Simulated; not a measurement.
# P8Pb8, PBE: a self-consistent calculation at fixed positions

Program: an electronic-structure code (development build), plane waves with its own PAW datasets. The cell is a slab in vacuum. It was generated, and needn't be a real material.

## Input

Lengths are in Å, energies in eV and positions fractional. Keys for the starting density, mixing and convergence are left out.

```yaml
crystal:
  lattice:
    - [13.218915, 0.0, 0.0]
    - [0.130322, 7.251052, 0.0]
    - [0.0, 0.0, 15.909298]
  atoms:
    - { symbol: P, position: [0.372404, 0.265341, 0.163902] }
    - { symbol: P, position: [0.105099, 0.764376, 0.081451] }
    - { symbol: P, position: [0.538863, 0.674223, 0.307357] }
    - { symbol: P, position: [0.850724, 0.186825, 0.384678] }
    - { symbol: Pb, position: [0.344465, 0.828579, 0.129384] }
    - { symbol: Pb, position: [0.134359, 0.26608, 0.114598] }
    - { symbol: Pb, position: [0.583641, 0.220072, 0.321636] }
    - { symbol: Pb, position: [0.798965, 0.710362, 0.339203] }
    - { symbol: Pb, position: [0.276132, 0.391196, 0.382543] }
    - { symbol: Pb, position: [0.091347, 0.863598, 0.288418] }
    - { symbol: Pb, position: [0.629052, 0.601112, 0.054067] }
    - { symbol: Pb, position: [0.82354, 0.104492, 0.142029] }
    - { symbol: P, position: [0.585526, 0.114724, 0.100573] }
    - { symbol: P, position: [0.88665, 0.631538, 0.121279] }
    - { symbol: P, position: [0.358033, 0.852088, 0.339772] }
    - { symbol: P, position: [0.047727, 0.42551, 0.336573] }
kpoints:
  mp_grid: { grid: [2, 3, 1], shift: [0.5, 0.5, 0.0] }
magnetization:
  spin_polarized: false
scf:
  occupations: { method: fermi_dirac }
  lower_state_search: "off"
hamiltonian:
  pseudopotentials: { kind: paw }
  xc: pbe
basis:
  ecutwfc: 420
```

## Result

- Free energy: -101276.3829 eV per cell, -6329.7739 eV per atom (its zero depends on the PAW datasets)
- Energy extrapolated to zero smearing: -101276.0851 eV per cell
- Valence electrons: 152
- k-points at the start of the run: 3
- Spin: not polarised

Electrons near each atom are the smooth valence density's integral over a sphere (radii in Å: P 1.39, Pb 1.40). The spheres may overlap, only waves up to 11 Å⁻¹ are summed, and the values aren't ionic charges.

| Atom | Electrons |
|---|---|
| P 1 | 3.85 |
| P 2 | 3.86 |
| P 3 | 3.87 |
| P 4 | 3.80 |
| Pb 5 | 11.75 |
| Pb 6 | 11.74 |
| Pb 7 | 11.72 |
| Pb 8 | 11.72 |
| Pb 9 | 11.75 |
| Pb 10 | 11.74 |
| Pb 11 | 11.73 |
| Pb 12 | 11.74 |
| P 13 | 3.85 |
| P 14 | 3.81 |
| P 15 | 3.87 |
| P 16 | 3.86 |

Long-wave Fourier components of the smooth valence density, as its integral over the cell times exp(-iG·r), in electrons:

| h k l | d, Å | Re | Im |
|---|---|---|---|
| 0 0 1 | 15.909 | 18.2 | -109 |
| 1 0 0 | 13.217 | -0.49 | -1.33 |
| 1 0 1 | 10.166 | -4.52 | 0.19 |
| 1 0 -1 | 10.166 | 0.68 | 4.85 |
| 0 0 2 | 7.955 | -20.2 | -6.90 |
| 0 1 0 | 7.251 | 1.01 | 1.46 |
| 1 0 2 | 6.816 | -8.66 | -0.04 |
| 1 0 -2 | 6.816 | -2.56 | 4.63 |
| 2 0 0 | 6.608 | -15.3 | -9.29 |
| 0 1 1 | 6.598 | 6.61 | -1.26 |
| 0 1 -1 | 6.598 | 5.60 | 11.2 |
| 1 1 0 | 6.406 | 2.36 | 2.48 |
| 1 -1 0 | 6.309 | 8.56 | -0.88 |
| 2 0 1 | 6.103 | -1.67 | -1.28 |

This state isn't known to be the ground state.
